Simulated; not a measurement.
# AgCa, r2SCAN: a self-consistent calculation at fixed positions

Program: an electronic-structure code (development build), plane waves with its own PAW datasets. The cell is a known structure type with other elements put in, at an estimated volume. It was generated, and needn't be a real material.

## Input

Lengths are in Å, energies in eV and positions fractional. Keys for the starting density, mixing and convergence are left out.

```yaml
crystal:
  lattice:
    - [0.0, 2.658443, 2.658443]
    - [2.658443, 0.0, 2.658443]
    - [2.658443, 2.658443, 0.0]
  atoms:
    - { symbol: Ag, position: [0.0, 0.0, 0.0] }
    - { symbol: Ca, position: [0.5, 0.5, 0.5] }
kpoints:
  mp_grid: { grid: [6, 6, 6], shift: [0.0, 0.0, 0.0] }
magnetization:
  spin_polarized: false
scf:
  occupations: { method: tetrahedron }
  lower_state_search: "off"
hamiltonian:
  pseudopotentials: { kind: paw }
  xc: r2scan
basis:
  ecutwfc: 500
```

## Result

- Free energy: -9424.3287 eV per cell, -4712.1644 eV per atom (its zero depends on the PAW datasets)
- Valence electrons: 29
- k-points at the start of the run: 16
- Spin: not polarised

Electrons near each atom are the smooth valence density's integral over a sphere (radii in Å: Ag 1.40, Ca 1.40). The spheres may overlap, only waves up to 11 Å⁻¹ are summed, and the values aren't ionic charges.

| Atom | Electrons |
|---|---|
| Ag 1 | 18.40 |
| Ca 2 | 8.86 |

Long-wave Fourier components of the smooth valence density, as the integral over the cell of the density times exp(-iG·r), in electrons:

| h k l | d, Å | Re | Im |
|---|---|---|---|
| 0 0 1 | 3.070 | 7.11 | 0.00 |
| 0 1 0 | 3.070 | 7.11 | 0.00 |
| 1 0 0 | 3.070 | 7.11 | 0.00 |
| 1 1 1 | 3.070 | 7.11 | 0.00 |
| 0 1 1 | 2.658 | 16.5 | 0.00 |
| 1 0 1 | 2.658 | 16.5 | 0.00 |
| 1 1 0 | 2.658 | 16.5 | 0.00 |
| 0 1 -1 | 1.880 | 10.9 | 0.00 |
| 1 0 -1 | 1.880 | 10.9 | 0.00 |
| 1 1 2 | 1.880 | 10.9 | 0.00 |
| 1 2 1 | 1.880 | 10.9 | 0.00 |
| 1 -1 0 | 1.880 | 10.9 | 0.00 |
| 2 1 1 | 1.880 | 10.9 | 0.00 |
| 0 1 2 | 1.603 | 3.38 | 0.00 |

This state isn't known to be the ground state.
